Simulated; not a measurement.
# Ta2Na, PBE with spin-orbit coupling: a self-consistent calculation at fixed positions

Program: an electronic-structure code (development build), plane waves with its own PAW datasets. The cell is a known structure type with other elements put in, at an estimated volume. It was generated, and needn't be a real material.

## Input

Lengths are in Å, energies in eV and positions fractional. Keys for the starting density, mixing and convergence are left out.

```yaml
crystal:
  lattice:
    - [2.289174, 3.964963, 0.0]
    - [-2.289174, 3.964963, 0.0]
    - [0.0, 0.0, 2.940921]
  atoms:
    - { symbol: Ta, position: [0.3333, 0.3334, 0.5] }
    - { symbol: Ta, position: [0.6666, 0.6667, 0.5] }
    - { symbol: Na, position: [0.0, 0.0, 0.0] }
kpoints:
  mp_grid: { grid: [5, 5, 6], shift: [0.0, 0.0, 0.0] }
magnetization:
  noncollinear: true
  spin_orbit: true
scf:
  occupations: { method: fermi_dirac }
hamiltonian:
  pseudopotentials: { kind: paw_fr }
  xc: pbe
basis:
  ecutwfc: 420
```

## Result

- Free energy: -21392.6715 eV per cell, -7130.8905 eV per atom (its zero depends on the PAW datasets)
- Energy extrapolated to zero smearing: -21392.6121 eV per cell
- Valence electrons: 35
- k-points at the start of the run: 36
- Spin: spinor wavefunctions, with every site's spin moment under 0.01 μB

Electrons near each atom are the smooth valence density's integral over a sphere (radii in Å: Ta 1.40, Na 1.40). The spheres may overlap, only waves up to 11 Å⁻¹ are summed, and the values aren't ionic charges.

| Atom | Electrons |
|---|---|
| Ta 1 | 11.43 |
| Ta 2 | 11.43 |
| Na 3 | 8.77 |

Long-wave Fourier components of the smooth valence density, as its integral over the cell times exp(-iG·r), in electrons:

| h k l | d, Å | Re | Im |
|---|---|---|---|
| 0 1 0 | 3.965 | -1.23 | 0.00 |
| 1 0 0 | 3.965 | -1.23 | 0.00 |
| 1 1 0 | 3.965 | -1.23 | 0.00 |
| 0 0 1 | 2.941 | -6.21 | 0.00 |
| 0 1 1 | 2.362 | 10.7 | 0.00 |
| 0 1 -1 | 2.362 | 10.7 | 0.00 |
| 1 0 1 | 2.362 | 10.7 | 0.00 |
| 1 0 -1 | 2.362 | 10.7 | 0.00 |
| 1 1 1 | 2.362 | 10.7 | 0.00 |
| 1 1 -1 | 2.362 | 10.7 | 0.00 |
| 1 -1 0 | 2.289 | 14.6 | 0.01 |
| 1 2 0 | 2.289 | 14.6 | 0.00 |
| 2 1 0 | 2.289 | 14.6 | 0.00 |
| 0 2 0 | 1.982 | 2.08 | 0.00 |

This state isn't known to be the ground state.
